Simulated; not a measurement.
# K3F6Rh, PBE: a self-consistent calculation at fixed positions

Program: an electronic-structure code (development build), plane waves with its own PAW datasets. The cell is a known structure type with other elements put in, then strained and with its atoms displaced. It was generated, and needn't be a real material.

## Input

Lengths are in Å, energies in eV and positions fractional. Keys for the starting density, mixing and convergence are left out.

```yaml
crystal:
  lattice:
    - [-0.002836, 4.360752, 4.398472]
    - [4.401564, -0.019566, 4.415202]
    - [4.37448, 4.350398, 0.007518]
  atoms:
    - { symbol: K, position: [0.267993, 0.238297, 0.230398] }
    - { symbol: K, position: [0.761408, 0.75598, 0.741437] }
    - { symbol: F, position: [0.76855, 0.240797, 0.229706] }
    - { symbol: F, position: [0.226519, 0.74613, 0.258339] }
    - { symbol: F, position: [0.236904, 0.757332, 0.76556] }
    - { symbol: F, position: [0.765039, 0.222491, 0.770146] }
    - { symbol: F, position: [0.229153, 0.249772, 0.765714] }
    - { symbol: F, position: [0.761739, 0.763812, 0.232677] }
    - { symbol: Rh, position: [0.991637, 0.99867, 0.00935] }
    - { symbol: K, position: [0.498441, 0.486271, 0.50922] }
kpoints:
  mp_grid: { grid: [4, 4, 4], shift: [0.0, 0.5, 0.5] }
magnetization:
  spin_polarized: false
scf:
  occupations: { method: gaussian, width: 0.0417 }
  lower_state_search: "off"
hamiltonian:
  pseudopotentials: { kind: paw }
  xc: pbe
basis:
  ecutwfc: 420
```

## Result

- Free energy: -15872.4013 eV per cell, -1587.2401 eV per atom (its zero depends on the PAW datasets)
- Energy extrapolated to zero smearing: -15872.4013 eV per cell
- Valence electrons: 86
- k-points at the start of the run: 32
- Spin: not polarised

Electrons near each atom are the smooth valence density's integral over a sphere (radii in Å: K 1.40, F 0.96, Rh 1.40). The spheres may overlap, only waves up to 11 Å⁻¹ are summed, and the values aren't ionic charges.

| Atom | Electrons |
|---|---|
| K 1 | 7.79 |
| K 2 | 7.79 |
| F 3 | 6.68 |
| F 4 | 6.67 |
| F 5 | 6.66 |
| F 6 | 6.68 |
| F 7 | 6.67 |
| F 8 | 6.67 |
| Rh 9 | 16.11 |
| K 10 | 8.13 |

Long-wave Fourier components of the smooth valence density, as its integral over the cell times exp(-iG·r), in electrons:

| h k l | d, Å | Re | Im |
|---|---|---|---|
| 0 1 0 | 5.089 | 9.91 | -0.38 |
| 1 0 0 | 5.063 | 10.8 | 0.70 |
| 1 1 1 | 5.059 | 8.42 | -0.23 |
| 0 0 1 | 5.047 | 10.7 | -0.36 |
| 1 1 0 | 4.403 | 19.5 | 4.03 |
| 0 1 1 | 4.389 | 19.7 | -2.49 |
| 1 0 1 | 4.365 | 19.6 | 0.84 |
| 1 2 1 | 3.117 | 15.2 | 3.08 |
| 1 -1 0 | 3.106 | 15.4 | 0.77 |
| 0 1 -1 | 3.103 | 15.5 | -0.91 |
| 1 0 -1 | 3.100 | 15.3 | 1.06 |
| 2 1 1 | 3.097 | 15.5 | -1.04 |
| 1 1 2 | 3.085 | 15.3 | 0.69 |
| 1 2 0 | 2.659 | 2.60 | 0.07 |

This state isn't known to be the ground state.
